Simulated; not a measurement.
# CsCdN3O6, a composed functional: a self-consistent calculation at fixed positions

Program: an electronic-structure code (development build), plane waves with its own PAW datasets. The cell is strained, with displaced atoms. It was generated, and needn't be a real material.

## Input

Lengths are in Å, energies in eV and positions fractional. Keys for the starting density, mixing and convergence are left out.

```yaml
crystal:
  lattice:
    - [5.434229, -0.08817, -0.128524]
    - [-0.08817, 5.414228, 0.182861]
    - [-0.128524, 0.182861, 5.483352]
  atoms:
    - { symbol: Cs, position: [0.00116, 0.993223, 0.996395] }
    - { symbol: Cd, position: [0.495825, 0.48898, 0.507033] }
    - { symbol: "N", position: [0.004292, 0.498422, 0.513768] }
    - { symbol: "N", position: [0.498931, 0.995626, 0.502531] }
    - { symbol: "N", position: [0.49328, 0.501216, 0.99545] }
    - { symbol: O, position: [0.006838, 0.242242, 0.498674] }
    - { symbol: O, position: [0.998326, 0.760428, 0.494951] }
    - { symbol: O, position: [0.505904, 0.998261, 0.243567] }
    - { symbol: O, position: [0.487962, 0.002551, 0.764925] }
    - { symbol: O, position: [0.234817, 0.505434, 0.01754] }
    - { symbol: O, position: [0.760124, 0.500116, 0.992721] }
kpoints:
  mp_grid: { grid: [4, 4, 4], shift: [0.5, 0.0, 0.5] }
magnetization:
  spin_polarized: false
scf:
  occupations: { method: fermi_dirac }
  lower_state_search: "off"
hamiltonian:
  pseudopotentials: { kind: paw }
  xc: { exchange: r2scan, correlation: pbe }
basis:
  ecutwfc: 500
```

## Result

- Free energy: -18493.1220 eV per cell, -1681.1929 eV per atom (its zero depends on the PAW datasets)
- Energy extrapolated to zero smearing: -18492.9002 eV per cell
- Valence electrons: 80
- k-points at the start of the run: 32
- Spin: not polarised

Electrons near each atom are the smooth valence density's integral over a sphere (radii in Å: Cs 1.40, Cd 1.40, N 1.02, O 0.95). The spheres may overlap, only waves up to 11 Å⁻¹ are summed, and the values aren't ionic charges.

| Atom | Electrons |
|---|---|
| Cs 1 | 6.73 |
| Cd 2 | 18.40 |
| N 3 | 5.08 |
| N 4 | 4.97 |
| N 5 | 4.97 |
| O 6 | 5.60 |
| O 7 | 5.57 |
| O 8 | 5.56 |
| O 9 | 5.53 |
| O 10 | 5.57 |
| O 11 | 5.53 |

Long-wave Fourier components of the smooth valence density, as its integral over the cell times exp(-iG·r), in electrons:

| h k l | d, Å | Re | Im |
|---|---|---|---|
| 0 0 1 | 5.470 | -14.6 | 0.95 |
| 1 0 0 | 5.428 | -14.5 | -1.19 |
| 0 1 0 | 5.403 | -14.7 | -0.65 |
| 0 1 1 | 3.977 | 6.87 | 0.61 |
| 1 0 -1 | 3.943 | 6.78 | 1.20 |
| 1 -1 0 | 3.888 | 6.26 | -0.72 |
| 1 1 0 | 3.773 | 5.81 | 1.51 |
| 1 0 1 | 3.768 | 6.16 | -0.15 |
| 0 1 -1 | 3.723 | 5.85 | 2.07 |
| 1 -1 -1 | 3.296 | -4.14 | -0.27 |
| 1 1 1 | 3.127 | -1.18 | -0.57 |
| 1 1 -1 | 3.085 | -3.45 | -1.53 |
| 1 -1 1 | 3.056 | -2.02 | 0.79 |
| 0 0 2 | 2.735 | 31.1 | -1.21 |

This state isn't known to be the ground state.
